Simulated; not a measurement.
# SmCo2Si2, r2SCAN: a self-consistent calculation at fixed positions

Program: an electronic-structure code (development build), plane waves with its own PAW datasets. The cell is a known structure type with other elements put in, then strained and with its atoms displaced. It was generated, and needn't be a real material.

## Input

Lengths are in Å, energies in eV and positions fractional. Keys for the starting density, mixing and convergence are left out.

```yaml
crystal:
  lattice:
    - [0.019624, 3.987755, 0.006607]
    - [4.01813, 0.019624, 0.003993]
    - [2.014093, 1.995774, -4.795904]
  atoms:
    - { symbol: Sm, position: [0.999119, 0.999235, 0.984562] }
    - { symbol: Co, position: [0.749791, 0.24236, 0.518935] }
    - { symbol: Co, position: [0.283379, 0.747895, 0.492041] }
    - { symbol: Si, position: [0.388653, 0.357186, 0.219233] }
    - { symbol: Si, position: [0.657897, 0.645379, 0.723166] }
kpoints:
  mp_grid: { grid: [5, 5, 4], shift: [0.0, 0.5, 0.5] }
magnetization:
  spin_polarized: false
scf:
  occupations: { method: gaussian, width: 0.0295 }
  lower_state_search: standard
hamiltonian:
  pseudopotentials: { kind: paw }
  xc: r2scan
basis:
  ecutwfc: 500
```

## Result

- Free energy: -19797.1353 eV per cell, -3959.4271 eV per atom (its zero depends on the PAW datasets)
- Energy extrapolated to zero smearing: -19797.1337 eV per cell
- Valence electrons: 58
- k-points at the start of the run: 50
- Spin: not polarised

Electrons near each atom are the smooth valence density's integral over a sphere (radii in Å: Sm 1.40, Co 1.39, Si 1.40). The spheres may overlap, only waves up to 11 Å⁻¹ are summed, and the values aren't ionic charges.

| Atom | Electrons |
|---|---|
| Sm 1 | 13.76 |
| Co 2 | 16.94 |
| Co 3 | 16.93 |
| Si 4 | 3.63 |
| Si 5 | 3.98 |

Long-wave Fourier components of the smooth valence density, as its integral over the cell times exp(-iG·r), in electrons:

| h k l | d, Å | Re | Im |
|---|---|---|---|
| 0 0 1 | 4.801 | -17.7 | 2.25 |
| 0 1 0 | 3.709 | 8.71 | 0.09 |
| 0 1 1 | 3.704 | 9.44 | 0.55 |
| 1 0 0 | 3.687 | 5.13 | 0.72 |
| 1 0 1 | 3.678 | 8.21 | 0.89 |
| 1 1 1 | 2.844 | -14.5 | 3.60 |
| 1 -1 0 | 2.817 | -14.3 | 3.04 |
| 0 1 -1 | 2.506 | 5.58 | -0.96 |
| 0 1 2 | 2.501 | 4.09 | 1.75 |
| 1 0 -1 | 2.500 | 12.1 | -1.19 |
| 1 0 2 | 2.492 | 8.97 | 1.30 |
| 1 1 0 | 2.451 | 28.8 | -1.56 |
| 1 1 2 | 2.443 | 28.9 | -1.76 |
| 1 -1 -1 | 2.430 | 28.6 | -2.88 |

This state isn't known to be the ground state.
